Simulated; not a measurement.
# Mn3NaGe4Y4, a composed functional: a self-consistent calculation at fixed positions

Program: an electronic-structure code (development build), plane waves with its own PAW datasets. The cell is a crystal's, with a point defect. It was generated, and needn't be a real material.

## Input

Lengths are in Å, energies in eV and positions fractional. Keys for the starting density, mixing and convergence are left out.

```yaml
crystal:
  lattice:
    - [7.301829, 0.000555, -0.006556]
    - [0.000324, 4.07317, 0.009812]
    - [-0.007605, 0.019519, 8.328862]
  atoms:
    - { symbol: Mn, position: [0.177897, 0.177935, 0.028893] }
    - { symbol: Na, position: [0.364529, 0.725199, 0.587863] }
    - { symbol: Mn, position: [0.635008, 0.255451, 0.404022] }
    - { symbol: Mn, position: [0.842717, 0.820883, 0.92237] }
    - { symbol: Ge, position: [0.239703, 0.283261, 0.374204] }
    - { symbol: Ge, position: [0.201589, 0.76038, 0.85679] }
    - { symbol: Ge, position: [0.745181, 0.170327, 0.111989] }
    - { symbol: Ge, position: [0.749282, 0.771584, 0.627233] }
    - { symbol: "Y", position: [0.066614, 0.188869, 0.708695] }
    - { symbol: "Y", position: [0.463716, 0.78156, 0.179656] }
    - { symbol: "Y", position: [0.495465, 0.253137, 0.807331] }
    - { symbol: "Y", position: [0.996625, 0.818545, 0.317075] }
kpoints:
  mp_grid: { grid: [3, 5, 2], shift: [0.0, 0.0, 0.5] }
magnetization:
  spin_polarized: false
scf:
  occupations: { method: fermi_dirac }
  lower_state_search: "off"
hamiltonian:
  pseudopotentials: { kind: paw }
  xc: { exchange: { rpbe: 0.89, pbe: 0.11 }, correlation: pbesol }
basis:
  ecutwfc: 420
```

## Result

- Free energy: -45882.6277 eV per cell, -3823.5523 eV per atom (its zero depends on the PAW datasets)
- Energy extrapolated to zero smearing: -45882.3380 eV per cell
- Valence electrons: 154
- k-points at the start of the run: 15
- Spin: not polarised

Electrons near each atom are the smooth valence density's integral over a sphere (radii in Å: Mn 1.40, Na 1.40, Ge 1.40, Y 1.40). The spheres may overlap, only waves up to 11 Å⁻¹ are summed, and the values aren't ionic charges.

| Atom | Electrons |
|---|---|
| Mn 1 | 14.50 |
| Na 2 | 8.69 |
| Mn 3 | 14.15 |
| Mn 4 | 14.43 |
| Ge 5 | 13.11 |
| Ge 6 | 13.56 |
| Ge 7 | 13.17 |
| Ge 8 | 12.92 |
| Y 9 | 9.20 |
| Y 10 | 8.97 |
| Y 11 | 8.95 |
| Y 12 | 8.94 |

Long-wave Fourier components of the smooth valence density, as its integral over the cell times exp(-iG·r), in electrons:

| h k l | d, Å | Re | Im |
|---|---|---|---|
| 0 0 1 | 8.329 | 8.51 | 3.21 |
| 1 0 0 | 7.302 | 2.78 | -2.16 |
| 1 0 -1 | 5.495 | 10.4 | -9.54 |
| 1 0 1 | 5.486 | 16.4 | 3.51 |
| 0 0 2 | 4.164 | 3.99 | 11.6 |
| 0 1 0 | 4.073 | 21.4 | -3.61 |
| 0 1 1 | 3.666 | -9.36 | 1.09 |
| 0 1 -1 | 3.652 | 38.5 | 1.97 |
| 2 0 0 | 3.651 | -32.4 | -12.6 |
| 1 0 -2 | 3.620 | -13.1 | -3.82 |
| 1 0 2 | 3.615 | 17.1 | 10.6 |
| 1 1 0 | 3.557 | 2.70 | 14.5 |
| 1 -1 0 | 3.557 | 16.3 | -0.39 |
| 2 0 -1 | 3.346 | -0.29 | 4.22 |

This state isn't known to be the ground state.
